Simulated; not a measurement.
# Ir4Cm2, r2SCAN +U: a self-consistent calculation at fixed positions

Program: an electronic-structure code (development build), plane waves with its own PAW datasets. The cell is strained, with displaced atoms. It was generated, and needn't be a real material.

## Input

Lengths are in Å, energies in eV and positions fractional. Keys for the starting density, mixing and convergence are left out.

```yaml
crystal:
  lattice:
    - [0.000842, 3.901228, 3.893486]
    - [3.906459, -0.002635, 3.896963]
    - [3.90519, 3.903435, -0.001366]
  atoms:
    - { symbol: Ir, position: [0.606484, 0.606773, 0.640968] }
    - { symbol: Ir, position: [0.143585, 0.617472, 0.63403] }
    - { symbol: Ir, position: [0.652273, 0.560944, 0.130386] }
    - { symbol: Ir, position: [0.599655, 0.124741, 0.642302] }
    - { symbol: Cm, position: [0.018507, 0.995422, 0.020682] }
    - { symbol: Cm, position: [0.235822, 0.281257, 0.240353] }
kpoints:
  mp_grid: { grid: [4, 4, 4], shift: [0.0, 0.5, 0.5] }
magnetization:
  spin_polarized: true
scf:
  occupations: { method: fermi_dirac }
hamiltonian:
  pseudopotentials: { kind: paw }
  xc: r2scan
  hubbard:
    projectors: all-electron-ortho-atomic
    sites:
      - { species: Cm, l: f, u_eff: 5.76 }
      - { species: Ir, l: d, u_eff: 3.1 }
basis:
  ecutwfc: 500
```

## Result

- Free energy: -80187.0117 eV per cell, -13364.5019 eV per atom (its zero depends on the PAW datasets)
- Energy extrapolated to zero smearing: -80186.9579 eV per cell
- Valence electrons: 104
- k-points at the start of the run: 32
- Spin: collinear
- Total spin moment of the cell: about 14.0 μB

Electrons near each atom are the smooth valence density's integral over a sphere (radii in Å: Ir 1.40, Cm 1.40). The spheres may overlap, only waves up to 11 Å⁻¹ are summed, and the values aren't ionic charges. The spin moments are the program's own, from other spheres that don't overlap.

| Atom | Electrons | Spin moment, μB |
|---|---|---|
| Ir 1 | 16.08 | -0.22 |
| Ir 2 | 16.10 | -0.23 |
| Ir 3 | 16.10 | -0.18 |
| Ir 4 | 16.07 | -0.20 |
| Cm 5 | 15.32 | 6.96 |
| Cm 6 | 15.34 | 7.01 |

Long-wave Fourier components of the smooth valence density, as its integral over the cell times exp(-iG·r), in electrons:

| h k l | d, Å | Re | Im |
|---|---|---|---|
| 0 1 0 | 4.508 | -12.8 | 0.38 |
| 0 0 1 | 4.506 | -2.82 | 6.23 |
| 1 1 1 | 4.504 | -5.37 | -8.41 |
| 1 0 0 | 4.503 | -6.56 | 2.02 |
| 0 1 1 | 3.905 | -3.05 | -0.49 |
| 1 0 1 | 3.904 | 5.25 | -5.12 |
| 1 1 0 | 3.896 | 4.55 | 0.70 |
| 1 -1 0 | 2.761 | 15.5 | -3.72 |
| 1 1 2 | 2.761 | 16.6 | -6.82 |
| 0 1 -1 | 2.759 | 17.5 | -2.88 |
| 1 2 1 | 2.759 | 15.4 | -2.02 |
| 1 0 -1 | 2.757 | 16.7 | 6.60 |
| 2 1 1 | 2.756 | 17.0 | -0.36 |
| 0 2 1 | 2.355 | 24.8 | 14.9 |

This state isn't known to be the ground state. An open f shell has many self-consistent states, and a run often ends in a higher one.
